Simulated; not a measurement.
# Eu4Cd2W4, PBE +U: a self-consistent calculation at fixed positions

Program: an electronic-structure code (development build), plane waves with its own PAW datasets. The cell is a known structure type with other elements put in, at an estimated volume. It was generated, and needn't be a real material.

## Input

Lengths are in Å, energies in eV and positions fractional. Keys for the starting density, mixing and convergence are left out.

```yaml
crystal:
  lattice:
    - [4.31062372, 0.0, 0.0]
    - [2.15531186, -8.1747342, 0.0]
    - [0.0, 0.0, -7.27705153]
  atoms:
    - { symbol: Eu, position: [0.29783, 0.40434, 0.39366] }
    - { symbol: Eu, position: [0.70217, 0.59566, 0.89366] }
    - { symbol: Eu, position: [0.46614, 0.06772, 0.73382] }
    - { symbol: Eu, position: [0.53386, 0.93228, 0.23382] }
    - { symbol: Cd, position: [0.09655, 0.8069, 0.57503] }
    - { symbol: Cd, position: [0.90345, 0.1931, 0.07503] }
    - { symbol: W, position: [0.06326, 0.87348, 0.94136] }
    - { symbol: W, position: [0.93674, 0.12652, 0.44136] }
    - { symbol: W, position: [0.32336, 0.35328, 0.98021] }
    - { symbol: W, position: [0.67664, 0.64672, 0.48021] }
kpoints:
  mp_grid: { grid: [4, 3, 3], shift: [0.0, 0.0, 0.0] }
magnetization:
  spin_polarized: true
scf:
  occupations: { method: fermi_dirac }
hamiltonian:
  pseudopotentials: { kind: paw }
  xc: pbe
  hubbard:
    projectors: all-electron-ortho-atomic
    sites: [{ species: Eu, l: f, u_eff: 2.54 }]
basis:
  ecutwfc: 420
```

## Result

- Free energy: -93096.7533 eV per cell, -9309.6753 eV per atom (its zero depends on the PAW datasets)
- Energy extrapolated to zero smearing: -93096.5108 eV per cell
- Valence electrons: 164
- k-points at the start of the run: 19 (the crystal's symmetry wasn't imposed)
- Spin: collinear
- Total spin moment of the cell: about 0.0 μB

Electrons near each atom are the smooth valence density's integral over a sphere (radii in Å: Eu 1.40, Cd 1.40, W 1.40). The spheres may overlap, only waves up to 11 Å⁻¹ are summed, and the values aren't ionic charges. The spin moments are the program's own, from other spheres that don't overlap.

| Atom | Electrons | Spin moment, μB |
|---|---|---|
| Eu 1 | 14.94 | -6.75 |
| Eu 2 | 14.94 | 6.75 |
| Eu 3 | 14.98 | -6.64 |
| Eu 4 | 14.98 | 6.64 |
| Cd 5 | 19.14 | -0.02 |
| Cd 6 | 19.14 | 0.02 |
| W 7 | 12.26 | -0.87 |
| W 8 | 12.26 | 0.87 |
| W 9 | 12.32 | 1.47 |
| W 10 | 12.32 | -1.47 |

Long-wave Fourier components of the smooth valence density, as its integral over the cell times exp(-iG·r), in electrons:

| h k l | d, Å | Re | Im |
|---|---|---|---|
| 0 1 0 | 8.175 | 18.3 | 0.00 |
| 0 1 1 | 5.435 | -16.8 | -18.5 |
| 0 1 -1 | 5.435 | 16.8 | -18.5 |
| 1 0 0 | 4.168 | 4.37 | 0.00 |
| 1 1 0 | 4.168 | 4.37 | 0.00 |
| 0 2 0 | 4.087 | -4.84 | 0.00 |
| 0 0 2 | 3.639 | 31.0 | 9.30 |
| 1 0 1 | 3.617 | 3.54 | 10.6 |
| 1 0 -1 | 3.617 | -3.54 | 10.6 |
| 1 1 1 | 3.617 | -3.54 | -10.6 |
| 1 1 -1 | 3.617 | 3.54 | -10.6 |
| 0 2 1 | 3.564 | 12.3 | 0.83 |
| 0 2 -1 | 3.564 | -12.3 | 0.83 |
| 1 2 0 | 3.381 | 14.8 | 0.00 |

This state isn't known to be the ground state.
